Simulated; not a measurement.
# YAl2, r2SCAN: a self-consistent calculation at fixed positions

Program: an electronic-structure code (development build), plane waves with its own PAW datasets. The cell is a known structure type with other elements put in, at an estimated volume. It was generated, and needn't be a real material.

## Input

Lengths are in Å, energies in eV and positions fractional. Keys for the starting density, mixing and convergence are left out.

```yaml
crystal:
  lattice:
    - [0.0, 2.91052, 2.91052]
    - [2.91052, 0.0, 2.91052]
    - [2.91052, 2.91052, 0.0]
  atoms:
    - { symbol: "Y", position: [0.0, 0.0, 0.0] }
    - { symbol: Al, position: [0.25, 0.25, 0.25] }
    - { symbol: Al, position: [0.75, 0.75, 0.75] }
kpoints:
  mp_grid: { grid: [5, 5, 5], shift: [0.0, 0.0, 0.0] }
magnetization:
  spin_polarized: false
scf:
  occupations: { method: fermi_dirac }
  lower_state_search: "off"
hamiltonian:
  pseudopotentials: { kind: paw }
  xc: r2scan
basis:
  ecutwfc: 500
```

## Result

- Free energy: -4936.5556 eV per cell, -1645.5185 eV per atom (its zero depends on the PAW datasets)
- Energy extrapolated to zero smearing: -4936.5388 eV per cell
- Valence electrons: 17
- k-points at the start of the run: 10
- Spin: not polarised

Electrons near each atom are the smooth valence density's integral over a sphere (radii in Å: Y 1.40, Al 1.40). The spheres may overlap, only waves up to 11 Å⁻¹ are summed, and the values aren't ionic charges.

| Atom | Electrons |
|---|---|
| Y 1 | 9.80 |
| Al 2 | 2.61 |
| Al 3 | 2.61 |

Long-wave Fourier components of the smooth valence density, as its integral over the cell times exp(-iG·r), in electrons:

| h k l | d, Å | Re | Im |
|---|---|---|---|
| 0 0 1 | 3.361 | 5.98 | 0.00 |
| 0 1 0 | 3.361 | 5.98 | 0.00 |
| 1 0 0 | 3.361 | 5.98 | 0.00 |
| 1 1 1 | 3.361 | 5.98 | 0.00 |
| 0 1 1 | 2.910 | 4.25 | 0.00 |
| 1 0 1 | 2.910 | 4.25 | 0.00 |
| 1 1 0 | 2.910 | 4.25 | 0.00 |
| 0 1 -1 | 2.058 | 2.74 | 0.00 |
| 1 0 -1 | 2.058 | 2.74 | 0.00 |
| 1 1 2 | 2.058 | 2.74 | 0.00 |
| 1 -1 0 | 2.058 | 2.74 | 0.00 |
| 1 2 1 | 2.058 | 2.74 | 0.00 |
| 2 1 1 | 2.058 | 2.74 | 0.00 |
| 0 1 2 | 1.755 | 2.06 | 0.00 |

This state isn't known to be the ground state.
